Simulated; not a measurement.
# Na2O8Pd2N4, PBE: a self-consistent calculation at fixed positions

Program: an electronic-structure code (development build), plane waves with its own PAW datasets. The cell is a known structure type with other elements put in, at an estimated volume. It was generated, and needn't be a real material.

## Input

Lengths are in Å, energies in eV and positions fractional. Keys for the starting density, mixing and convergence are left out.

```yaml
crystal:
  lattice:
    - [-3.924259, 5.316818, 0.0]
    - [3.924259, 0.0, 5.384263]
    - [3.924259, 5.316818, 0.0]
  atoms:
    - { symbol: Na, position: [0.504, 0.0, 0.504] }
    - { symbol: Na, position: [0.754, 0.5, 0.754] }
    - { symbol: O, position: [0.3354, 0.18, 0.0734] }
    - { symbol: O, position: [0.4054, 0.32, 0.5034] }
    - { symbol: O, position: [0.5034, 0.68, 0.4054] }
    - { symbol: O, position: [0.0734, 0.82, 0.3354] }
    - { symbol: Pd, position: [0.0, 0.0, 0.0] }
    - { symbol: Pd, position: [0.25, 0.5, 0.25] }
    - { symbol: O, position: [0.7851, 0.1862, 0.6869] }
    - { symbol: O, position: [0.8489, 0.3138, 0.1231] }
    - { symbol: O, position: [0.1231, 0.6862, 0.8489] }
    - { symbol: O, position: [0.6869, 0.8138, 0.7851] }
    - { symbol: "N", position: [0.2701, 0.0, 0.2701] }
    - { symbol: "N", position: [0.5201, 0.5, 0.5201] }
    - { symbol: "N", position: [0.79, 0.0, 0.79] }
    - { symbol: "N", position: [0.04, 0.5, 0.04] }
kpoints:
  mp_grid: { grid: [4, 4, 4], shift: [0.0, 0.0, 0.0] }
magnetization:
  spin_polarized: false
scf:
  occupations: { method: methfessel_paxton, width: 0.0133 }
  lower_state_search: "off"
hamiltonian:
  pseudopotentials: { kind: paw }
  xc: pbe
basis:
  ecutwfc: 420
```

## Result

- Free energy: -22979.4800 eV per cell, -1436.2175 eV per atom (its zero depends on the PAW datasets)
- Energy extrapolated to zero smearing: -22979.4800 eV per cell
- Valence electrons: 122
- k-points at the start of the run: 18
- Spin: not polarised

Electrons near each atom are the smooth valence density's integral over a sphere (radii in Å: Na 1.40, O 0.95, Pd 1.40, N 1.02). The spheres may overlap, only waves up to 11 Å⁻¹ are summed, and the values aren't ionic charges.

| Atom | Electrons |
|---|---|
| Na 1 | 8.32 |
| Na 2 | 8.32 |
| O 3 | 5.99 |
| O 4 | 5.99 |
| O 5 | 5.99 |
| O 6 | 5.99 |
| Pd 7 | 16.95 |
| Pd 8 | 16.95 |
| O 9 | 6.05 |
| O 10 | 6.05 |
| O 11 | 6.05 |
| O 12 | 6.05 |
| N 13 | 6.14 |
| N 14 | 6.14 |
| N 15 | 6.37 |
| N 16 | 6.37 |

Long-wave Fourier components of the smooth valence density, as its integral over the cell times exp(-iG·r), in electrons:

| h k l | d, Å | Re | Im |
|---|---|---|---|
| 0 0 1 | 5.447 | 6.44 | -7.14 |
| 0 1 1 | 5.447 | 7.14 | 6.44 |
| 1 0 0 | 5.447 | 6.44 | -7.14 |
| 1 -1 0 | 5.447 | 7.14 | 6.44 |
| 1 1 1 | 3.783 | 13.9 | -0.96 |
| 1 -1 1 | 3.783 | 13.9 | -0.96 |
| 1 0 -1 | 3.171 | 63.6 | 0.00 |
| 1 -2 -1 | 3.171 | 63.6 | 0.00 |
| 0 1 2 | 3.157 | -2.32 | -6.81 |
| 2 -1 0 | 3.157 | -2.32 | -6.81 |
| 0 1 -1 | 3.121 | 9.65 | -10.5 |
| 0 2 1 | 3.121 | 10.5 | -9.65 |
| 1 1 0 | 3.121 | 9.65 | 10.5 |
| 1 -2 0 | 3.121 | 10.5 | -9.65 |

This state isn't known to be the ground state.
